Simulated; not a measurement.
# F8Na2Pd2, a composed functional: a self-consistent calculation at fixed positions

Program: an electronic-structure code (development build), plane waves with its own PAW datasets. The cell is a known structure type with other elements put in, then strained and with its atoms displaced. It was generated, and needn't be a real material.

## Input

Lengths are in Å, energies in eV and positions fractional. Keys for the starting density, mixing and convergence are left out.

```yaml
crystal:
  lattice:
    - [-0.018628, 5.694107, -0.048406]
    - [5.649399, -0.018628, 0.057766]
    - [2.761665, 2.882755, -5.2641]
  atoms:
    - { symbol: F, position: [0.849245, 0.332949, 0.727721] }
    - { symbol: F, position: [0.304977, 0.473349, 0.764443] }
    - { symbol: F, position: [0.483343, 0.971138, 0.708672] }
    - { symbol: F, position: [0.962514, 0.848597, 0.68646] }
    - { symbol: F, position: [0.712206, 0.560067, 0.24802] }
    - { symbol: F, position: [0.154929, 0.694211, 0.259017] }
    - { symbol: F, position: [0.039344, 0.188109, 0.244174] }
    - { symbol: F, position: [0.551285, 0.019006, 0.254775] }
    - { symbol: Na, position: [0.24204, 0.286916, 0.489343] }
    - { symbol: Na, position: [0.741198, 0.807597, 0.470074] }
    - { symbol: Pd, position: [0.550463, 0.020189, 0.989167] }
    - { symbol: Pd, position: [0.050847, 0.560456, 0.960595] }
kpoints:
  mp_grid: { grid: [4, 4, 4], shift: [0.5, 0.0, 0.0] }
magnetization:
  spin_polarized: false
scf:
  occupations: { method: fermi_dirac }
  lower_state_search: "off"
hamiltonian:
  pseudopotentials: { kind: paw }
  xc: { exchange: { b88: 0.45, pbe: 0.55 }, correlation: pbesol }
basis:
  ecutwfc: 420
```

## Result

- Free energy: -23437.7784 eV per cell, -1953.1482 eV per atom (its zero depends on the PAW datasets)
- Energy extrapolated to zero smearing: -23437.5922 eV per cell
- Valence electrons: 110
- k-points at the start of the run: 32
- Spin: not polarised

Electrons near each atom are the smooth valence density's integral over a sphere (radii in Å: F 0.96, Na 1.40, Pd 1.40). The spheres may overlap, only waves up to 11 Å⁻¹ are summed, and the values aren't ionic charges.

| Atom | Electrons |
|---|---|
| F 1 | 6.65 |
| F 2 | 6.81 |
| F 3 | 6.63 |
| F 4 | 6.60 |
| F 5 | 6.64 |
| F 6 | 6.59 |
| F 7 | 6.61 |
| F 8 | 6.77 |
| Na 9 | 8.29 |
| Na 10 | 8.50 |
| Pd 11 | 17.41 |
| Pd 12 | 17.60 |

Long-wave Fourier components of the smooth valence density, as its integral over the cell times exp(-iG·r), in electrons:

| h k l | d, Å | Re | Im |
|---|---|---|---|
| 0 0 1 | 5.267 | 9.33 | 1.86 |
| 1 0 1 | 5.045 | 1.48 | 0.12 |
| 0 1 0 | 5.021 | 3.16 | 4.84 |
| 1 0 0 | 4.974 | 3.75 | 1.42 |
| 0 1 1 | 4.936 | -0.91 | -1.53 |
| 1 -1 0 | 4.023 | -22.5 | 8.81 |
| 1 1 1 | 3.997 | -18.5 | 9.96 |
| 1 -1 1 | 3.239 | -36.8 | -6.59 |
| 1 1 0 | 3.188 | -34.9 | 15.9 |
| 1 1 2 | 3.180 | -35.5 | 8.06 |
| 1 -1 -1 | 3.157 | -32.2 | 4.04 |
| 1 0 2 | 3.012 | -0.55 | 0.10 |
| 0 1 -1 | 3.010 | -4.25 | 3.77 |
| 1 0 -1 | 2.966 | -4.12 | -2.02 |

This state isn't known to be the ground state.
